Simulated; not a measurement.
# Ag3Bi2Se6, PBE: a self-consistent calculation at fixed positions

Program: an electronic-structure code (development build), plane waves with its own PAW datasets. The cell is a crystal's, with a point defect. It was generated, and needn't be a real material.

## Input

Lengths are in Å, energies in eV and positions fractional. Keys for the starting density, mixing and convergence are left out.

```yaml
crystal:
  lattice:
    - [4.294719, 0.137266, 0.001884]
    - [-2.028484, 3.580671, 0.089292]
    - [0.008866, 0.490308, 20.03763]
  atoms:
    - { symbol: Ag, position: [0.019852, 0.015821, 0.988188] }
    - { symbol: Ag, position: [0.264238, 0.617584, 0.669555] }
    - { symbol: Ag, position: [0.6792, 0.306248, 0.339584] }
    - { symbol: Bi, position: [0.326872, 0.645284, 0.154904] }
    - { symbol: Bi, position: [0.684358, 0.39188, 0.828107] }
    - { symbol: Se, position: [0.007802, 0.976016, 0.259678] }
    - { symbol: Se, position: [0.022716, 0.046012, 0.742569] }
    - { symbol: Se, position: [0.239173, 0.605067, 0.916029] }
    - { symbol: Se, position: [0.628313, 0.361793, 0.068866] }
    - { symbol: Se, position: [0.291448, 0.698945, 0.407241] }
    - { symbol: Se, position: [0.640989, 0.257447, 0.61187] }
kpoints:
  mp_grid: { grid: [5, 5, 1], shift: [0.0, 0.5, 0.0] }
magnetization:
  spin_polarized: false
scf:
  occupations: { method: fermi_dirac, width: 0.0164 }
  lower_state_search: "off"
hamiltonian:
  pseudopotentials: { kind: paw }
  xc: pbe
basis:
  ecutwfc: 420
```

## Result

- Free energy: -80378.5997 eV per cell, -7307.1454 eV per atom (its zero depends on the PAW datasets)
- Energy extrapolated to zero smearing: -80378.5915 eV per cell
- Valence electrons: 183
- k-points at the start of the run: 13
- Spin: not polarised

Electrons near each atom are the smooth valence density's integral over a sphere (radii in Å: Ag 1.40, Bi 1.40, Se 1.40). The spheres may overlap, only waves up to 11 Å⁻¹ are summed, and the values aren't ionic charges.

| Atom | Electrons |
|---|---|
| Ag 1 | 17.97 |
| Ag 2 | 18.04 |
| Ag 3 | 17.88 |
| Bi 4 | 12.60 |
| Bi 5 | 12.65 |
| Se 6 | 14.78 |
| Se 7 | 14.97 |
| Se 8 | 15.01 |
| Se 9 | 14.93 |
| Se 10 | 14.69 |
| Se 11 | 14.77 |

Long-wave Fourier components of the smooth valence density, as its integral over the cell times exp(-iG·r), in electrons:

| h k l | d, Å | Re | Im |
|---|---|---|---|
| 0 0 1 | 20.019 | 15.8 | 5.62 |
| 0 0 2 | 10.010 | -16.7 | 3.40 |
| 0 0 3 | 6.673 | 44.6 | -4.54 |
| 0 0 4 | 5.005 | -19.2 | 6.90 |
| 0 0 5 | 4.004 | 7.57 | -2.13 |
| 1 0 0 | 3.804 | 4.40 | -11.0 |
| 1 0 1 | 3.753 | 21.5 | 3.83 |
| 1 0 -1 | 3.720 | 6.76 | -8.28 |
| 0 1 0 | 3.640 | -12.4 | -7.73 |
| 0 1 1 | 3.613 | 5.63 | -5.65 |
| 1 -1 0 | 3.595 | -15.1 | -4.80 |
| 1 0 2 | 3.585 | -11.3 | 8.12 |
| 1 -1 -1 | 3.554 | 34.2 | -1.61 |
| 0 1 -1 | 3.551 | -1.31 | 5.86 |

This state isn't known to be the ground state.
